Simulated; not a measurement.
# CPt3, r2SCAN: a self-consistent calculation at fixed positions

Program: an electronic-structure code (development build), plane waves with its own PAW datasets. The cell is a known structure type with other elements put in, at an estimated volume. It was generated, and needn't be a real material.

## Input

Lengths are in Å, energies in eV and positions fractional. Keys for the starting density, mixing and convergence are left out.

```yaml
crystal:
  lattice:
    - [3.706493, 0.0, 0.0]
    - [0.0, 3.706493, 0.0]
    - [0.0, 0.0, 3.706493]
  atoms:
    - { symbol: C, position: [0.0, 0.0, 0.0] }
    - { symbol: Pt, position: [0.0, 0.5, 0.5] }
    - { symbol: Pt, position: [0.5, 0.0, 0.5] }
    - { symbol: Pt, position: [0.5, 0.5, 0.0] }
kpoints:
  mp_grid: { grid: [5, 5, 5], shift: [0.5, 0.5, 0.5] }
magnetization:
  spin_polarized: false
scf:
  occupations: { method: methfessel_paxton, width: 0.016 }
  lower_state_search: "off"
hamiltonian:
  pseudopotentials: { kind: paw }
  xc: r2scan
basis:
  ecutwfc: 500
```

## Result

- Free energy: -37856.0452 eV per cell, -9464.0113 eV per atom (its zero depends on the PAW datasets)
- Energy extrapolated to zero smearing: -37856.0452 eV per cell
- Valence electrons: 58
- k-points at the start of the run: 10
- Spin: not polarised

Electrons near each atom are the smooth valence density's integral over a sphere (radii in Å: C 1.06, Pt 1.40). The spheres may overlap, only waves up to 11 Å⁻¹ are summed, and the values aren't ionic charges.

| Atom | Electrons |
|---|---|
| C 1 | 3.21 |
| Pt 2 | 17.35 |
| Pt 3 | 17.35 |
| Pt 4 | 17.35 |

Long-wave Fourier components of the smooth valence density, as its integral over the cell times exp(-iG·r), in electrons:

| h k l | d, Å | Re | Im |
|---|---|---|---|
| 0 0 1 | 3.707 | -10.1 | 0.00 |
| 0 1 0 | 3.707 | -10.1 | 0.00 |
| 1 0 0 | 3.707 | -10.1 | 0.00 |
| 0 1 1 | 2.621 | -7.62 | 0.00 |
| 0 1 -1 | 2.621 | -7.62 | 0.00 |
| 1 0 1 | 2.621 | -7.62 | 0.00 |
| 1 0 -1 | 2.621 | -7.62 | 0.00 |
| 1 1 0 | 2.621 | -7.62 | 0.00 |
| 1 -1 0 | 2.621 | -7.62 | 0.00 |
| 1 1 1 | 2.140 | 22.7 | 0.00 |
| 1 1 -1 | 2.140 | 22.7 | 0.00 |
| 1 -1 1 | 2.140 | 22.7 | 0.00 |
| 1 -1 -1 | 2.140 | 22.7 | 0.00 |
| 0 0 2 | 1.853 | 17.5 | 0.00 |

This state isn't known to be the ground state.
